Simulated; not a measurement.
# Ba2CaTeO6, PBE: a self-consistent calculation at fixed positions

Program: an electronic-structure code (development build), plane waves with its own PAW datasets. The cell matches entry 2311579 of the Crystallography Open Database, at 0.993 times its volume per atom.

## Input

Lengths are in Å, energies in eV and positions fractional. Keys for the starting density, mixing and convergence are left out.

```yaml
crystal:
  lattice:
    - [0.0, 4.167222, 4.167222]
    - [4.167222, 0.0, 4.167222]
    - [4.167222, 4.167222, 0.0]
  atoms:
    - { symbol: Ba, position: [0.25, 0.25, 0.25] }
    - { symbol: Ba, position: [0.75, 0.75, 0.75] }
    - { symbol: Ca, position: [0.0, 0.0, 0.0] }
    - { symbol: Te, position: [0.5, 0.5, 0.5] }
    - { symbol: O, position: [0.731, 0.269, 0.269] }
    - { symbol: O, position: [0.269, 0.731, 0.269] }
    - { symbol: O, position: [0.269, 0.731, 0.731] }
    - { symbol: O, position: [0.731, 0.269, 0.731] }
    - { symbol: O, position: [0.269, 0.269, 0.731] }
    - { symbol: O, position: [0.731, 0.731, 0.269] }
kpoints:
  mp_grid: { grid: [4, 4, 4], shift: [0.0, 0.0, 0.0] }
magnetization:
  spin_polarized: false
scf:
  occupations: { method: fermi_dirac, width: 0.0104 }
  lower_state_search: "off"
hamiltonian:
  pseudopotentials: { kind: paw }
  xc: pbe
basis:
  ecutwfc: 420
```

## Result

- Free energy: -24109.1242 eV per cell, -2410.9124 eV per atom (its zero depends on the PAW datasets)
- Energy extrapolated to zero smearing: -24109.1242 eV per cell
- Valence electrons: 82
- k-points at the start of the run: 8
- Spin: not polarised

Electrons near each atom are the smooth valence density's integral over a sphere (radii in Å: Ba 1.40, Ca 1.40, Te 1.40, O 0.95). The spheres may overlap, only waves up to 11 Å⁻¹ are summed, and the values aren't ionic charges.

| Atom | Electrons |
|---|---|
| Ba 1 | 7.38 |
| Ba 2 | 7.38 |
| Ca 3 | 8.85 |
| Te 4 | 15.42 |
| O 5 | 5.75 |
| O 6 | 5.75 |
| O 7 | 5.75 |
| O 8 | 5.75 |
| O 9 | 5.75 |
| O 10 | 5.75 |

Long-wave Fourier components of the smooth valence density, as its integral over the cell times exp(-iG·r), in electrons:

| h k l | d, Å | Re | Im |
|---|---|---|---|
| 0 0 1 | 4.812 | -8.57 | 0.00 |
| 0 1 0 | 4.812 | -8.57 | 0.00 |
| 1 0 0 | 4.812 | -8.57 | 0.00 |
| 1 1 1 | 4.812 | -8.57 | 0.00 |
| 0 1 1 | 4.167 | 18.4 | 0.00 |
| 1 0 1 | 4.167 | 18.4 | 0.00 |
| 1 1 0 | 4.167 | 18.4 | 0.00 |
| 0 1 -1 | 2.947 | 12.7 | 0.00 |
| 1 0 -1 | 2.947 | 12.7 | 0.00 |
| 1 1 2 | 2.947 | 12.7 | 0.00 |
| 1 2 1 | 2.947 | 12.7 | 0.00 |
| 1 -1 0 | 2.947 | 12.7 | 0.00 |
| 2 1 1 | 2.947 | 12.7 | 0.00 |
| 0 1 2 | 2.513 | -2.09 | 0.00 |

This state isn't known to be the ground state.
